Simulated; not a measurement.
# Sn2O4, PBE with spin-orbit coupling: a self-consistent calculation at fixed positions

Program: an electronic-structure code (development build), plane waves with its own PAW datasets. The cell matches entry 1000062 of the Crystallography Open Database, at 0.987 times its volume per atom.

## Input

Lengths are in Å, energies in eV and positions fractional. Keys for the starting density, mixing and convergence are left out.

```yaml
crystal:
  lattice:
    - [4.71669699, 0.0, 0.0]
    - [0.0, 4.71669699, 0.0]
    - [0.0, 0.0, 3.17217285]
  atoms:
    - { symbol: Sn, position: [0.0, 0.0, 0.0] }
    - { symbol: Sn, position: [0.5, 0.5, 0.5] }
    - { symbol: O, position: [0.3071, 0.3071, 0.0] }
    - { symbol: O, position: [0.1929, 0.8071, 0.5] }
    - { symbol: O, position: [0.6929, 0.6929, 0.0] }
    - { symbol: O, position: [0.8071, 0.1929, 0.5] }
kpoints:
  mp_grid: { grid: [4, 4, 6], shift: [0.5, 0.5, 0.5] }
magnetization:
  noncollinear: true
  spin_orbit: true
scf:
  occupations: { method: fermi_dirac, width: 0.1066 }
hamiltonian:
  pseudopotentials: { kind: paw_fr }
  xc: pbe
basis:
  ecutwfc: 420
```

## Result

- Free energy: -14322.0262 eV per cell, -2387.0044 eV per atom (its zero depends on the PAW datasets)
- Energy extrapolated to zero smearing: -14322.0262 eV per cell
- Valence electrons: 52
- k-points at the start of the run: 9
- Spin: spinor wavefunctions, with every site's spin moment under 0.01 μB

Electrons near each atom are the smooth valence density's integral over a sphere (radii in Å: Sn 1.40, O 0.95). The spheres may overlap, only waves up to 11 Å⁻¹ are summed, and the values aren't ionic charges.

| Atom | Electrons |
|---|---|
| Sn 1 | 12.82 |
| Sn 2 | 12.82 |
| O 3 | 5.80 |
| O 4 | 5.80 |
| O 5 | 5.80 |
| O 6 | 5.80 |

Long-wave Fourier components of the smooth valence density, as its integral over the cell times exp(-iG·r), in electrons:

| h k l | d, Å | Re | Im |
|---|---|---|---|
| 1 1 0 | 3.335 | 19.7 | 0.00 |
| 1 -1 0 | 3.335 | 19.7 | 0.00 |
| 0 1 1 | 2.632 | 8.59 | 0.00 |
| 0 1 -1 | 2.632 | 8.59 | 0.00 |
| 1 0 1 | 2.632 | 8.59 | 0.00 |
| 1 0 -1 | 2.632 | 8.59 | 0.00 |
| 0 2 0 | 2.358 | 1.87 | 0.00 |
| 2 0 0 | 2.358 | 1.87 | 0.00 |
| 1 1 1 | 2.299 | -12.8 | 0.00 |
| 1 1 -1 | 2.299 | -12.8 | 0.00 |
| 1 -1 1 | 2.299 | 12.8 | 0.00 |
| 1 -1 -1 | 2.299 | 12.8 | 0.00 |
| 1 2 0 | 2.109 | 8.08 | 0.00 |
| 1 -2 0 | 2.109 | -8.08 | 0.00 |

This state isn't known to be the ground state.
